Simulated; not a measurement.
# Hg4Cd4Br4S3Se, PBE: a self-consistent calculation at fixed positions

Program: an electronic-structure code (development build), plane waves with its own PAW datasets. The cell is a crystal's, with a point defect. It was generated, and needn't be a real material.

## Input

Lengths are in Å, energies in eV and positions fractional. Keys for the starting density, mixing and convergence are left out.

```yaml
crystal:
  lattice:
    - [8.987698, 0.112179, 0.030725]
    - [4.379438, -9.247541, -0.097108]
    - [-0.015732, -0.056463, -4.860583]
  atoms:
    - { symbol: Hg, position: [0.730388, 0.016892, 0.512641] }
    - { symbol: Hg, position: [0.26822, 0.98822, 0.53413] }
    - { symbol: Hg, position: [0.886087, 0.265495, 0.47151] }
    - { symbol: Hg, position: [0.119023, 0.696206, 0.455643] }
    - { symbol: Cd, position: [0.592761, 0.27674, 0.040312] }
    - { symbol: Cd, position: [0.425809, 0.726101, 0.998903] }
    - { symbol: Cd, position: [0.839429, 0.714914, 0.012336] }
    - { symbol: Cd, position: [0.128777, 0.297667, 0.999976] }
    - { symbol: Br, position: [0.74114, 0.484378, 0.040746] }
    - { symbol: Br, position: [0.232968, 0.551921, 0.082283] }
    - { symbol: Br, position: [0.489807, 0.980762, 0.970378] }
    - { symbol: Br, position: [0.000784, 0.993544, 0.947221] }
    - { symbol: S, position: [0.6051, 0.263562, 0.498342] }
    - { symbol: S, position: [0.37151, 0.768241, 0.510546] }
    - { symbol: S, position: [0.860788, 0.736773, 0.5195] }
    - { symbol: Se, position: [0.133399, 0.248047, 0.46703] }
kpoints:
  mp_grid: { grid: [3, 2, 4], shift: [0.0, 0.0, 0.5] }
magnetization:
  spin_polarized: false
scf:
  occupations: { method: methfessel_paxton, width: 0.0101 }
  lower_state_search: "off"
hamiltonian:
  pseudopotentials: { kind: paw }
  xc: pbe
basis:
  ecutwfc: 420
```

## Result

- Free energy: -107576.6190 eV per cell, -6723.5387 eV per atom (its zero depends on the PAW datasets)
- Energy extrapolated to zero smearing: -107576.6190 eV per cell
- Valence electrons: 222
- k-points at the start of the run: 12
- Spin: not polarised

Electrons near each atom are the smooth valence density's integral over a sphere (radii in Å: Hg 1.40, Cd 1.40, Br 1.40, S 1.32, Se 1.40). The spheres may overlap, only waves up to 11 Å⁻¹ are summed, and the values aren't ionic charges.

| Atom | Electrons |
|---|---|
| Hg 1 | 18.61 |
| Hg 2 | 18.97 |
| Hg 3 | 18.84 |
| Hg 4 | 18.87 |
| Cd 5 | 18.88 |
| Cd 6 | 18.76 |
| Cd 7 | 18.81 |
| Cd 8 | 18.89 |
| Br 9 | 6.10 |
| Br 10 | 6.25 |
| Br 11 | 6.06 |
| Br 12 | 6.03 |
| S 13 | 5.56 |
| S 14 | 5.82 |
| S 15 | 5.56 |
| Se 16 | 15.71 |

Long-wave Fourier components of the smooth valence density, as its integral over the cell times exp(-iG·r), in electrons:

| h k l | d, Å | Re | Im |
|---|---|---|---|
| 0 1 0 | 9.300 | 14.0 | -8.43 |
| 1 0 0 | 8.170 | 19.6 | -4.28 |
| 1 1 0 | 8.014 | 0.28 | -10.0 |
| 1 -1 0 | 5.163 | -20.4 | 11.4 |
| 1 2 0 | 5.045 | -19.7 | -4.24 |
| 0 0 1 | 4.859 | -4.71 | -11.2 |
| 0 2 0 | 4.650 | -64.6 | -4.90 |
| 2 1 0 | 4.493 | -67.0 | 3.65 |
| 0 1 1 | 4.349 | -41.6 | 25.5 |
| 0 1 -1 | 4.266 | -31.9 | -0.02 |
| 1 0 -1 | 4.206 | -32.5 | 14.2 |
| 1 1 1 | 4.164 | -8.21 | -2.95 |
| 1 0 1 | 4.147 | -30.1 | 5.80 |
| 1 1 -1 | 4.147 | -20.9 | 3.48 |

This state isn't known to be the ground state.
